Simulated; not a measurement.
# Sr2Cd2Si2Se8, PBE: a self-consistent calculation at fixed positions

Program: an electronic-structure code (development build), plane waves with its own PAW datasets. The cell is a known structure type with other elements put in, at an estimated volume. It was generated, and needn't be a real material.

## Input

Lengths are in Å, energies in eV and positions fractional. Keys for the starting density, mixing and convergence are left out.

```yaml
crystal:
  lattice:
    - [-10.772693, 0.0, 0.0]
    - [0.0, -5.319816, 3.336914]
    - [0.0, 5.319816, 3.336914]
  atoms:
    - { symbol: Sr, position: [0.0, 0.0, 0.0] }
    - { symbol: Sr, position: [0.5, 0.0, 0.0] }
    - { symbol: Cd, position: [0.25, 0.61211, 0.27383] }
    - { symbol: Cd, position: [0.75, 0.27383, 0.61211] }
    - { symbol: Si, position: [0.25, 0.2701, 0.7057] }
    - { symbol: Si, position: [0.75, 0.7057, 0.2701] }
    - { symbol: Se, position: [0.5834, 0.9133, 0.4641] }
    - { symbol: Se, position: [0.4166, 0.4641, 0.9133] }
    - { symbol: Se, position: [0.9166, 0.9133, 0.4641] }
    - { symbol: Se, position: [0.0834, 0.4641, 0.9133] }
    - { symbol: Se, position: [0.25, 0.9147, 0.7091] }
    - { symbol: Se, position: [0.75, 0.7091, 0.9147] }
    - { symbol: Se, position: [0.25, 0.1958, 0.3282] }
    - { symbol: Se, position: [0.75, 0.3282, 0.1958] }
kpoints:
  mp_grid: { grid: [2, 3, 3], shift: [0.5, 0.0, 0.0] }
magnetization:
  spin_polarized: false
scf:
  occupations: { method: fermi_dirac }
  lower_state_search: "off"
hamiltonian:
  pseudopotentials: { kind: paw }
  xc: pbe
basis:
  ecutwfc: 420
```

## Result

- Free energy: -68635.0611 eV per cell, -4902.5044 eV per atom (its zero depends on the PAW datasets)
- Energy extrapolated to zero smearing: -68635.0611 eV per cell
- Valence electrons: 196
- k-points at the start of the run: 4
- Spin: not polarised

Electrons near each atom are the smooth valence density's integral over a sphere (radii in Å: Sr 1.40, Cd 1.40, Si 1.40, Se 1.40). The spheres may overlap, only waves up to 11 Å⁻¹ are summed, and the values aren't ionic charges.

| Atom | Electrons |
|---|---|
| Sr 1 | 7.98 |
| Sr 2 | 7.98 |
| Cd 3 | 18.70 |
| Cd 4 | 18.70 |
| Si 5 | 3.92 |
| Si 6 | 3.92 |
| Se 7 | 15.14 |
| Se 8 | 15.14 |
| Se 9 | 15.14 |
| Se 10 | 15.14 |
| Se 11 | 15.20 |
| Se 12 | 15.20 |
| Se 13 | 15.16 |
| Se 14 | 15.16 |

Long-wave Fourier components of the smooth valence density, as its integral over the cell times exp(-iG·r), in electrons:

| h k l | d, Å | Re | Im |
|---|---|---|---|
| 0 0 1 | 5.654 | 1.31 | -2.61 |
| 0 1 0 | 5.654 | 1.31 | -2.61 |
| 2 0 0 | 5.386 | -53.2 | 0.00 |
| 0 1 -1 | 5.320 | -34.9 | 0.00 |
| 1 0 1 | 5.006 | -5.72 | -8.85 |
| 1 0 -1 | 5.006 | 5.72 | -8.85 |
| 1 1 0 | 5.006 | 5.72 | 8.85 |
| 1 -1 0 | 5.006 | -5.72 | 8.85 |
| 1 1 -1 | 4.770 | -24.1 | 0.00 |
| 1 -1 1 | 4.770 | 24.1 | 0.00 |
| 2 0 1 | 3.900 | 19.3 | 13.4 |
| 2 0 -1 | 3.900 | 19.3 | -13.4 |
| 2 1 0 | 3.900 | 19.3 | 13.4 |
| 2 -1 0 | 3.900 | 19.3 | -13.4 |

This state isn't known to be the ground state.
